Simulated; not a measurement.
# Zr2Si4, PBEsol: a self-consistent calculation at fixed positions

Program: an electronic-structure code (development build), plane waves with its own PAW datasets. The cell is strained, with displaced atoms. It was generated, and needn't be a real material.

## Input

Lengths are in Å, energies in eV and positions fractional. Keys for the starting density, mixing and convergence are left out.

```yaml
crystal:
  lattice:
    - [3.742339, -0.037667, 0.037571]
    - [1.945136, -7.580436, -0.008114]
    - [-0.037066, -0.013514, -3.617523]
  atoms:
    - { symbol: Zr, position: [0.097094, 0.829002, 0.739613] }
    - { symbol: Zr, position: [0.849888, 0.212517, 0.300979] }
    - { symbol: Si, position: [0.659265, 0.56048, 0.727097] }
    - { symbol: Si, position: [0.260827, 0.48108, 0.240653] }
    - { symbol: Si, position: [0.368495, 0.301981, 0.739017] }
    - { symbol: Si, position: [0.620774, 0.697096, 0.22836] }
kpoints:
  mp_grid: { grid: [5, 3, 5], shift: [0.5, 0.0, 0.5] }
magnetization:
  spin_polarized: false
scf:
  occupations: { method: gaussian, width: 0.0678 }
  lower_state_search: "off"
hamiltonian:
  pseudopotentials: { kind: paw }
  xc: pbesol
basis:
  ecutwfc: 420
```

## Result

- Free energy: -10740.4670 eV per cell, -1790.0778 eV per atom (its zero depends on the PAW datasets)
- Energy extrapolated to zero smearing: -10740.4607 eV per cell
- Valence electrons: 40
- k-points at the start of the run: 38
- Spin: not polarised

Electrons near each atom are the smooth valence density's integral over a sphere (radii in Å: Zr 1.40, Si 1.40). The spheres may overlap, only waves up to 11 Å⁻¹ are summed, and the values aren't ionic charges.

| Atom | Electrons |
|---|---|
| Zr 1 | 10.12 |
| Zr 2 | 10.27 |
| Si 3 | 4.24 |
| Si 4 | 4.02 |
| Si 5 | 4.00 |
| Si 6 | 4.22 |

Long-wave Fourier components of the smooth valence density, as its integral over the cell times exp(-iG·r), in electrons:

| h k l | d, Å | Re | Im |
|---|---|---|---|
| 0 1 0 | 7.560 | -0.95 | -0.17 |
| 0 2 0 | 3.780 | -10.7 | 1.97 |
| 1 1 0 | 3.649 | 11.9 | 0.42 |
| 0 0 1 | 3.617 | -2.80 | 0.33 |
| 1 0 0 | 3.615 | 6.52 | 1.38 |
| 0 1 1 | 3.272 | -10.4 | 3.60 |
| 0 1 -1 | 3.253 | 9.16 | 0.14 |
| 1 2 0 | 3.033 | 1.88 | 0.18 |
| 1 -1 0 | 2.976 | -1.56 | -0.90 |
| 0 2 1 | 2.623 | -4.75 | 1.64 |
| 0 2 -1 | 2.603 | 7.73 | -0.81 |
| 1 1 -1 | 2.592 | 2.15 | 0.23 |
| 1 0 -1 | 2.585 | -7.38 | -2.09 |
| 1 1 1 | 2.546 | -5.51 | 0.61 |

This state isn't known to be the ground state.
